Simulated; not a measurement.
# Sr3Br6SnLiPdIr, PBE: a self-consistent calculation at fixed positions

Program: an electronic-structure code (development build), plane waves with its own PAW datasets. The cell is a stack of two films. It was generated, and needn't be a real material.

## Input

Lengths are in Å, energies in eV and positions fractional. Keys for the starting density, mixing and convergence are left out.

```yaml
crystal:
  lattice:
    - [4.388105, -0.022748, -0.033341]
    - [2.17435, 3.819363, -0.049673]
    - [-0.174487, -0.199432, 23.433496]
  atoms:
    - { symbol: Sr, position: [0.959953, 0.964269, 0.135242] }
    - { symbol: Sr, position: [0.952337, 0.994659, 0.413684] }
    - { symbol: Sr, position: [0.935613, 0.973044, 0.6789] }
    - { symbol: Br, position: [0.254344, 0.310611, 0.203537] }
    - { symbol: Br, position: [0.270052, 0.291823, 0.478594] }
    - { symbol: Br, position: [0.273993, 0.316099, 0.747382] }
    - { symbol: Br, position: [0.610165, 0.649515, 0.061871] }
    - { symbol: Br, position: [0.582872, 0.670615, 0.338176] }
    - { symbol: Br, position: [0.60243, 0.654584, 0.613461] }
    - { symbol: Sn, position: [0.2755, 0.771489, 0.894056] }
    - { symbol: Li, position: [0.988923, 0.421913, 0.846655] }
    - { symbol: Pd, position: [0.984929, 0.373877, 0.980317] }
    - { symbol: Ir, position: [0.604594, 0.078537, 0.932335] }
kpoints:
  mp_grid: { grid: [5, 5, 1], shift: [0.0, 0.5, 0.5] }
magnetization:
  spin_polarized: false
scf:
  occupations: { method: fermi_dirac }
  lower_state_search: "off"
hamiltonian:
  pseudopotentials: { kind: paw }
  xc: pbe
basis:
  ecutwfc: 420
```

## Result

- Free energy: -52485.8007 eV per cell, -4037.3693 eV per atom (its zero depends on the PAW datasets)
- Energy extrapolated to zero smearing: -52485.7371 eV per cell
- Valence electrons: 124
- k-points at the start of the run: 13
- Spin: not polarised

Electrons near each atom are the smooth valence density's integral over a sphere (radii in Å: Sr 1.40, Br 1.40, Sn 1.40, Li 1.40, Pd 1.40, Ir 1.40). The spheres may overlap, only waves up to 11 Å⁻¹ are summed, and the values aren't ionic charges.

| Atom | Electrons |
|---|---|
| Sr 1 | 8.04 |
| Sr 2 | 8.04 |
| Sr 3 | 8.06 |
| Br 4 | 6.14 |
| Br 5 | 6.16 |
| Br 6 | 6.15 |
| Br 7 | 6.21 |
| Br 8 | 6.10 |
| Br 9 | 6.15 |
| Sn 10 | 12.37 |
| Li 11 | 2.67 |
| Pd 12 | 17.24 |
| Ir 13 | 15.86 |

Long-wave Fourier components of the smooth valence density, as its integral over the cell times exp(-iG·r), in electrons:

| h k l | d, Å | Re | Im |
|---|---|---|---|
| 0 0 1 | 23.429 | 32.1 | 11.9 |
| 0 0 2 | 11.714 | 24.2 | 16.8 |
| 0 0 3 | 7.810 | 15.8 | 12.6 |
| 0 0 4 | 5.857 | -9.88 | 38.5 |
| 0 0 5 | 4.686 | -6.27 | 14.1 |
| 0 0 6 | 3.905 | -4.01 | 8.22 |
| 0 1 0 | 3.830 | 7.04 | -5.57 |
| 1 0 0 | 3.825 | 9.82 | -0.50 |
| 0 1 -1 | 3.790 | -2.47 | -7.60 |
| 1 1 0 | 3.790 | -2.01 | -2.50 |
| 1 0 -1 | 3.777 | 0.12 | 3.62 |
| 1 0 1 | 3.772 | 6.43 | -0.82 |
| 0 1 1 | 3.770 | -2.04 | -4.60 |
| 1 1 -1 | 3.754 | -4.14 | -3.60 |

This state isn't known to be the ground state.
